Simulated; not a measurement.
# Tl2Se4Al2, r2SCAN: a self-consistent calculation at fixed positions

Program: an electronic-structure code (development build), plane waves with its own PAW datasets. The cell is a slab in vacuum. It was generated, and needn't be a real material.

## Input

Lengths are in Å, energies in eV and positions fractional. Keys for the starting density, mixing and convergence are left out.

```yaml
crystal:
  lattice:
    - [6.358171, 0.0, 0.0]
    - [3.111942, -5.724753, 0.0]
    - [0.0, 0.0, 21.3383238]
  atoms:
    - { symbol: Tl, position: [0.202016, 0.969113, 0.39834432] }
    - { symbol: Tl, position: [0.706707, 0.958961, 0.40487051] }
    - { symbol: Se, position: [0.062382, 0.780429, 0.53362357] }
    - { symbol: Se, position: [0.733152, 0.494511, 0.44637552] }
    - { symbol: Se, position: [0.406531, 0.190704, 0.53740848] }
    - { symbol: Se, position: [0.703636, 0.532101, 0.60165568] }
    - { symbol: Al, position: [0.445421, 0.507116, 0.52111161] }
    - { symbol: Al, position: [0.95908, 0.545322, 0.53449326] }
kpoints:
  mp_grid: { grid: [3, 3, 1], shift: [0.0, 0.5, 0.0] }
magnetization:
  spin_polarized: false
scf:
  occupations: { method: fermi_dirac }
  lower_state_search: "off"
hamiltonian:
  pseudopotentials: { kind: paw }
  xc: r2scan
efield:
  axis: 3
  dipole_correction: true
basis:
  ecutwfc: 500
```

## Result

- Free energy: -45913.1224 eV per cell, -5739.1403 eV per atom (its zero depends on the PAW datasets)
- Energy extrapolated to zero smearing: -45913.0858 eV per cell
- Valence electrons: 96
- k-points at the start of the run: 5
- Spin: not polarised

Electrons near each atom are the smooth valence density's integral over a sphere (radii in Å: Tl 1.40, Se 1.40, Al 1.40). The spheres may overlap, only waves up to 11 Å⁻¹ are summed, and the values aren't ionic charges.

| Atom | Electrons |
|---|---|
| Tl 1 | 11.15 |
| Tl 2 | 11.18 |
| Se 3 | 15.46 |
| Se 4 | 15.13 |
| Se 5 | 15.09 |
| Se 6 | 15.17 |
| Al 7 | 2.57 |
| Al 8 | 3.01 |

Long-wave Fourier components of the smooth valence density, as its integral over the cell times exp(-iG·r), in electrons:

| h k l | d, Å | Re | Im |
|---|---|---|---|
| 0 0 1 | 21.338 | -85.2 | -2.44 |
| 0 0 2 | 10.669 | 57.3 | 2.69 |
| 0 0 3 | 7.113 | -23.5 | 0.16 |
| 0 1 0 | 5.725 | -3.27 | 8.32 |
| 1 0 0 | 5.586 | -4.00 | 14.6 |
| 1 1 0 | 5.531 | -0.96 | -7.90 |
| 0 1 1 | 5.529 | 4.54 | -21.0 |
| 0 1 -1 | 5.529 | 2.75 | 7.29 |
| 1 0 1 | 5.404 | 2.47 | -13.5 |
| 1 0 -1 | 5.404 | 3.91 | -9.45 |
| 1 1 1 | 5.354 | 0.17 | 3.42 |
| 1 1 -1 | 5.354 | 2.24 | 5.61 |
| 0 0 4 | 5.335 | -4.62 | -5.27 |
| 0 1 2 | 5.045 | -5.71 | 23.7 |

This state isn't known to be the ground state.
